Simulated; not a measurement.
# Pd4Pb2La4, PBE +U: a self-consistent calculation at fixed positions

Program: an electronic-structure code (development build), plane waves with its own PAW datasets. The cell is a slab in vacuum. It was generated, and needn't be a real material.

## Input

Lengths are in Å, energies in eV and positions fractional. Keys for the starting density, mixing and convergence are left out.

```yaml
crystal:
  lattice:
    - [8.903356, 0.0, 0.0]
    - [0.009045, 7.973189, 0.0]
    - [0.0, 0.0, 15.301593]
  atoms:
    - { symbol: Pd, position: [0.495276, 0.895626, 0.15703], spin: 1.0 }
    - { symbol: Pd, position: [0.310956, 0.369508, 0.204757], spin: 1.0 }
    - { symbol: Pd, position: [0.70768, 0.130369, 0.102222], spin: -1.0 }
    - { symbol: Pd, position: [0.906341, 0.617602, 0.038467], spin: -1.0 }
    - { symbol: Pb, position: [0.007794, 0.991539, 0.009358] }
    - { symbol: Pb, position: [0.61811, 0.510394, 0.141849] }
    - { symbol: La, position: [0.2715, 0.659527, 0.091661] }
    - { symbol: La, position: [0.378325, 0.181839, 0.052912] }
    - { symbol: La, position: [0.967004, 0.301757, 0.174018] }
    - { symbol: La, position: [0.861905, 0.819864, 0.215444] }
kpoints:
  mp_grid: { grid: [2, 3, 1], shift: [0.0, 0.5, 0.0] }
magnetization:
  spin_polarized: true
scf:
  occupations: { method: fermi_dirac, width: 0.0358 }
hamiltonian:
  pseudopotentials: { kind: paw }
  xc: pbe
  hubbard:
    sites: [{ species: Pd, l: d, u_eff: 1.48 }]
    projectors: all-electron-ortho-atomic
basis:
  ecutwfc: 420
```

## Result

- Free energy: -76700.5701 eV per cell, -7670.0570 eV per atom (its zero depends on the PAW datasets)
- Energy extrapolated to zero smearing: -76700.5440 eV per cell
- Valence electrons: 144
- k-points at the start of the run: 4
- Spin: collinear
- Total spin moment of the cell: about -0.9 μB

Electrons near each atom are the smooth valence density's integral over a sphere (radii in Å: Pd 1.40, Pb 1.40, La 1.40). The spheres may overlap, only waves up to 11 Å⁻¹ are summed, and the values aren't ionic charges. The spin moments are the program's own, from other spheres that don't overlap.

| Atom | Electrons | Spin moment, μB |
|---|---|---|
| Pd 1 | 17.17 | -0.01 |
| Pd 2 | 17.22 | 0.00 |
| Pd 3 | 17.17 | -0.01 |
| Pd 4 | 17.08 | -0.03 |
| Pb 5 | 11.95 | -0.01 |
| Pb 6 | 11.98 | 0.00 |
| La 7 | 8.15 | -0.05 |
| La 8 | 8.18 | -0.03 |
| La 9 | 8.13 | -0.06 |
| La 10 | 8.11 | -0.12 |

Long-wave Fourier components of the smooth valence density, as its integral over the cell times exp(-iG·r), in electrons:

| h k l | d, Å | Re | Im |
|---|---|---|---|
| 0 0 1 | 15.302 | 94.1 | -86.6 |
| 1 0 0 | 8.903 | -3.14 | 11.0 |
| 0 1 0 | 7.973 | 0.72 | -2.57 |
| 1 0 1 | 7.696 | 8.56 | 26.6 |
| 1 0 -1 | 7.696 | -0.22 | -4.07 |
| 0 0 2 | 7.651 | 6.01 | -87.8 |
| 0 1 1 | 7.071 | -0.60 | 6.29 |
| 0 1 -1 | 7.071 | 10.3 | -4.03 |
| 1 1 0 | 5.943 | -11.3 | 17.5 |
| 1 -1 0 | 5.936 | 4.78 | 0.99 |
| 1 0 2 | 5.803 | 32.7 | 27.5 |
| 1 0 -2 | 5.803 | 9.94 | -9.77 |
| 1 1 1 | 5.540 | 7.51 | 20.9 |
| 1 1 -1 | 5.540 | -13.1 | -1.33 |

This state isn't known to be the ground state.
